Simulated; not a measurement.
# Cl2Na2, a composed functional: a self-consistent calculation at fixed positions

Program: an electronic-structure code (development build), plane waves with its own PAW datasets. The cell is a crystal's, with a point defect. It was generated, and needn't be a real material.

## Input

Lengths are in Å, energies in eV and positions fractional. Keys for the starting density, mixing and convergence are left out.

```yaml
crystal:
  lattice:
    - [-2.700804, 0.020353, 2.705093]
    - [2.705575, -0.038838, 2.709864]
    - [-0.059191, 5.424824, -0.018485]
  atoms:
    - { symbol: Cl, position: [0.028178, 0.923898, 0.072093] }
    - { symbol: Na, position: [0.472623, 0.50653, 0.488599] }
    - { symbol: Cl, position: [0.009159, 0.084033, 0.518045] }
    - { symbol: Na, position: [0.545911, 0.51197, 0.978822] }
kpoints:
  mp_grid: { grid: [5, 5, 4], shift: [0.0, 0.0, 0.0] }
magnetization:
  spin_polarized: false
scf:
  occupations: { method: fermi_dirac }
  lower_state_search: "off"
hamiltonian:
  pseudopotentials: { kind: paw }
  xc: { exchange: { rpbe: 0.54, b88: 0.46 }, correlation: pbe }
basis:
  ecutwfc: 420
```

## Result

- Free energy: -5147.9483 eV per cell, -1286.9871 eV per atom (its zero depends on the PAW datasets)
- Energy extrapolated to zero smearing: -5147.9482 eV per cell
- Valence electrons: 32
- k-points at the start of the run: 51
- Spin: not polarised

Electrons near each atom are the smooth valence density's integral over a sphere (radii in Å: Cl 1.28, Na 1.40). The spheres may overlap, only waves up to 11 Å⁻¹ are summed, and the values aren't ionic charges.

| Atom | Electrons |
|---|---|
| Cl 1 | 6.35 |
| Na 2 | 8.36 |
| Cl 3 | 6.35 |
| Na 4 | 8.33 |

Long-wave Fourier components of the smooth valence density, as its integral over the cell times exp(-iG·r), in electrons:

| h k l | d, Å | Re | Im |
|---|---|---|---|
| 0 0 1 | 5.424 | -0.58 | -1.34 |
| 0 1 0 | 3.829 | -6.13 | 0.64 |
| 1 0 0 | 3.822 | -4.55 | -0.31 |
| 0 1 -1 | 3.158 | -1.14 | 5.33 |
| 1 0 1 | 3.140 | -0.77 | 1.15 |
| 1 0 -1 | 3.109 | 0.43 | 4.18 |
| 0 1 1 | 3.098 | 0.81 | 2.32 |
| 0 0 2 | 2.712 | 17.5 | -0.52 |
| 1 1 0 | 2.707 | 17.6 | -2.20 |
| 1 -1 0 | 2.703 | 17.4 | -0.47 |
| 1 -1 1 | 2.440 | -0.96 | -5.23 |
| 1 1 -1 | 2.429 | -1.10 | -0.48 |
| 1 1 1 | 2.416 | 0.52 | -1.34 |
| 1 -1 -1 | 2.398 | 0.04 | -4.70 |

This state isn't known to be the ground state.
